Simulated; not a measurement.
# Tl4Pb2Hf2S8, PBE: a self-consistent calculation at fixed positions

Program: an electronic-structure code (development build), plane waves with its own PAW datasets. The cell matches entry 4337051 of the Crystallography Open Database, at 1.022 times its volume per atom.

## Input

Lengths are in Å, energies in eV and positions fractional. Keys for the starting density, mixing and convergence are left out.

```yaml
crystal:
  lattice:
    - [0.0, 8.286071, 0.0]
    - [7.791707, -4.143035, 0.0]
    - [2.230283, 0.0, -6.381186]
  atoms:
    - { symbol: Tl, position: [0.62371, 0.49846, 0.76947] }
    - { symbol: Tl, position: [0.12525, 0.50154, 0.73053] }
    - { symbol: Tl, position: [0.37629, 0.50154, 0.23053] }
    - { symbol: Tl, position: [0.87475, 0.49846, 0.26947] }
    - { symbol: Pb, position: [0.62321, 0.0, 0.75] }
    - { symbol: Pb, position: [0.37679, 0.0, 0.25] }
    - { symbol: Hf, position: [0.12089, 0.0, 0.75] }
    - { symbol: Hf, position: [0.87911, 0.0, 0.25] }
    - { symbol: S, position: [0.1977, 0.1916, 0.9972] }
    - { symbol: S, position: [0.0061, 0.8084, 0.5028] }
    - { symbol: S, position: [0.8023, 0.8084, 0.0028] }
    - { symbol: S, position: [0.9939, 0.1916, 0.4972] }
    - { symbol: S, position: [0.4434, 0.2138, 0.5362] }
    - { symbol: S, position: [0.2296, 0.7862, 0.9638] }
    - { symbol: S, position: [0.5566, 0.7862, 0.4638] }
    - { symbol: S, position: [0.7704, 0.2138, 0.0362] }
kpoints:
  mp_grid: { grid: [3, 3, 3], shift: [0.0, 0.0, 0.0] }
magnetization:
  spin_polarized: false
scf:
  occupations: { method: fermi_dirac, width: 0.0179 }
  lower_state_search: "off"
hamiltonian:
  pseudopotentials: { kind: paw }
  xc: pbe
basis:
  ecutwfc: 420
```

## Result

- Free energy: -108263.0314 eV per cell, -6766.4395 eV per atom (its zero depends on the PAW datasets)
- Energy extrapolated to zero smearing: -108263.0314 eV per cell
- Valence electrons: 180
- k-points at the start of the run: 10
- Spin: not polarised

Electrons near each atom are the smooth valence density's integral over a sphere (radii in Å: Tl 1.40, Pb 1.40, Hf 1.40, S 1.32). The spheres may overlap, only waves up to 11 Å⁻¹ are summed, and the values aren't ionic charges.

| Atom | Electrons |
|---|---|
| Tl 1 | 11.16 |
| Tl 2 | 11.16 |
| Tl 3 | 11.16 |
| Tl 4 | 11.16 |
| Pb 5 | 11.85 |
| Pb 6 | 11.85 |
| Hf 7 | 23.87 |
| Hf 8 | 23.87 |
| S 9 | 5.37 |
| S 10 | 5.37 |
| S 11 | 5.37 |
| S 12 | 5.37 |
| S 13 | 5.30 |
| S 14 | 5.30 |
| S 15 | 5.30 |
| S 16 | 5.30 |

Long-wave Fourier components of the smooth valence density, as its integral over the cell times exp(-iG·r), in electrons:

| h k l | d, Å | Re | Im |
|---|---|---|---|
| 0 1 0 | 7.355 | 38.9 | 0.00 |
| 1 0 0 | 7.220 | 22.3 | 0.00 |
| 1 -1 0 | 7.220 | 22.3 | 0.00 |
| 1 0 1 | 5.219 | 18.2 | 0.00 |
| 1 -1 -1 | 5.219 | -18.2 | 0.00 |
| 1 -1 1 | 4.438 | 17.9 | 0.00 |
| 1 0 -1 | 4.438 | -17.9 | 0.00 |
| 1 -2 0 | 4.220 | 16.9 | 0.00 |
| 1 1 0 | 4.220 | 16.9 | 0.00 |
| 2 -1 0 | 4.143 | -0.61 | 0.00 |
| 1 1 1 | 4.095 | 18.8 | 0.00 |
| 1 -2 -1 | 4.095 | -18.8 | 0.00 |
| 0 2 0 | 3.678 | 66.5 | 0.00 |
| 2 0 0 | 3.610 | 2.52 | 0.00 |

This state isn't known to be the ground state.
